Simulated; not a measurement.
# Mn2Cr4S8, r2SCAN: a self-consistent calculation at fixed positions

Program: an electronic-structure code (development build), plane waves with its own PAW datasets. The cell is a slab in vacuum. It was generated, and needn't be a real material.

## Input

Lengths are in Å, energies in eV and positions fractional. Keys for the starting density, mixing and convergence are left out.

```yaml
crystal:
  lattice:
    - [7.133189, 0.0, 0.0]
    - [3.633295, -6.045199, 0.0]
    - [0.0, 0.0, 21.82926908]
  atoms:
    - { symbol: Mn, position: [0.176806, 0.168699, 0.50019497] }
    - { symbol: Mn, position: [0.496122, 0.471426, 0.57282533] }
    - { symbol: Cr, position: [0.62617, 0.711192, 0.38938546] }
    - { symbol: Cr, position: [0.653874, 0.197052, 0.40311064] }
    - { symbol: Cr, position: [0.826333, 0.879109, 0.53254522] }
    - { symbol: Cr, position: [0.193995, 0.653342, 0.41443522] }
    - { symbol: S, position: [0.678258, 0.679105, 0.59860948] }
    - { symbol: S, position: [0.926487, 0.535735, 0.47099581] }
    - { symbol: S, position: [0.447569, 0.523728, 0.4724828] }
    - { symbol: S, position: [0.529131, 0.996493, 0.46988058] }
    - { symbol: S, position: [0.608686, 0.14472, 0.61061454] }
    - { symbol: S, position: [0.957676, 0.018644, 0.46158667] }
    - { symbol: S, position: [0.132062, 0.694468, 0.59842115] }
    - { symbol: S, position: [0.161125, 0.190725, 0.60658275] }
kpoints:
  mp_grid: { grid: [3, 3, 1], shift: [0.0, 0.0, 0.0] }
magnetization:
  spin_polarized: false
scf:
  occupations: { method: fermi_dirac }
  lower_state_search: "off"
hamiltonian:
  pseudopotentials: { kind: paw }
  xc: r2scan
efield:
  axis: 3
  dipole_correction: true
basis:
  ecutwfc: 500
```

## Result

- Free energy: -28572.4650 eV per cell, -2040.8904 eV per atom (its zero depends on the PAW datasets)
- Energy extrapolated to zero smearing: -28572.0023 eV per cell
- Valence electrons: 134
- k-points at the start of the run: 5
- Spin: not polarised

Electrons near each atom are the smooth valence density's integral over a sphere (radii in Å: Mn 1.40, Cr 1.40, S 1.32). The spheres may overlap, only waves up to 11 Å⁻¹ are summed, and the values aren't ionic charges.

| Atom | Electrons |
|---|---|
| Mn 1 | 14.40 |
| Mn 2 | 14.59 |
| Cr 3 | 12.76 |
| Cr 4 | 13.04 |
| Cr 5 | 13.46 |
| Cr 6 | 13.32 |
| S 7 | 5.03 |
| S 8 | 5.25 |
| S 9 | 5.62 |
| S 10 | 5.47 |
| S 11 | 5.23 |
| S 12 | 5.50 |
| S 13 | 5.16 |
| S 14 | 4.95 |

Long-wave Fourier components of the smooth valence density, as the integral over the cell of the density times exp(-iG·r), in electrons:

| h k l | d, Å | Re | Im |
|---|---|---|---|
| 0 0 1 | 21.829 | -118 | -4.68 |
| 0 0 2 | 10.915 | 76.0 | 7.68 |
| 0 0 3 | 7.276 | -26.7 | -7.78 |
| 1 1 0 | 6.173 | 6.61 | 15.9 |
| 1 0 0 | 6.114 | -13.6 | 8.46 |
| 0 1 0 | 6.045 | -2.59 | 6.92 |
| 1 1 1 | 5.940 | -5.31 | -15.1 |
| 1 1 -1 | 5.940 | -5.06 | -13.0 |
| 1 0 1 | 5.887 | 13.6 | -3.62 |
| 1 0 -1 | 5.887 | 5.42 | -8.27 |
| 0 1 1 | 5.826 | 6.65 | -5.30 |
| 0 1 -1 | 5.826 | -4.82 | -4.65 |
| 0 0 4 | 5.457 | -11.7 | 4.56 |
| 1 1 2 | 5.373 | 0.87 | 10.4 |

This state isn't known to be the ground state. Spin polarisation was switched off, and a magnetic state may lie much lower.
